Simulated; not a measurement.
# RuNb, PBEsol: a self-consistent calculation at fixed positions

Program: an electronic-structure code (development build), plane waves with its own PAW datasets. The cell matches entry 1523398 of the Crystallography Open Database, at 1.027 times its volume per atom.

## Input

Lengths are in Å, energies in eV and positions fractional. Keys for the starting density, mixing and convergence are left out.

```yaml
crystal:
  lattice:
    - [3.212754, 0.0, 0.0]
    - [0.0, 3.212754, 0.0]
    - [0.0, 0.0, 3.212754]
  atoms:
    - { symbol: Ru, position: [0.5, 0.5, 0.5] }
    - { symbol: Nb, position: [0.0, 0.0, 0.0] }
kpoints:
  mp_grid: { grid: [6, 6, 6], shift: [0.0, 0.0, 0.0] }
magnetization:
  spin_polarized: false
scf:
  occupations: { method: fermi_dirac }
  lower_state_search: "off"
hamiltonian:
  pseudopotentials: { kind: paw }
  xc: pbesol
basis:
  ecutwfc: 420
```

## Result

- Free energy: -10312.1808 eV per cell, -5156.0904 eV per atom (its zero depends on the PAW datasets)
- Energy extrapolated to zero smearing: -10312.1308 eV per cell
- Valence electrons: 29
- k-points at the start of the run: 20
- Spin: not polarised

Electrons near each atom are the smooth valence density's integral over a sphere (radii in Å: Ru 1.40, Nb 1.40). The spheres may overlap, only waves up to 11 Å⁻¹ are summed, and the values aren't ionic charges.

| Atom | Electrons |
|---|---|
| Ru 1 | 15.21 |
| Nb 2 | 11.35 |

Long-wave Fourier components of the smooth valence density, as its integral over the cell times exp(-iG·r), in electrons:

| h k l | d, Å | Re | Im |
|---|---|---|---|
| 0 0 1 | 3.213 | -2.98 | 0.00 |
| 0 1 0 | 3.213 | -2.98 | 0.00 |
| 1 0 0 | 3.213 | -2.98 | 0.00 |
| 0 1 1 | 2.272 | 11.6 | 0.00 |
| 0 1 -1 | 2.272 | 11.6 | 0.00 |
| 1 0 1 | 2.272 | 11.6 | 0.00 |
| 1 0 -1 | 2.272 | 11.6 | 0.00 |
| 1 1 0 | 2.272 | 11.6 | 0.00 |
| 1 -1 0 | 2.272 | 11.6 | 0.00 |
| 1 1 1 | 1.855 | -1.82 | 0.00 |
| 1 1 -1 | 1.855 | -1.82 | 0.00 |
| 1 -1 1 | 1.855 | -1.82 | 0.00 |
| 1 -1 -1 | 1.855 | -1.82 | 0.00 |
| 0 0 2 | 1.606 | 5.89 | 0.00 |

This state isn't known to be the ground state.
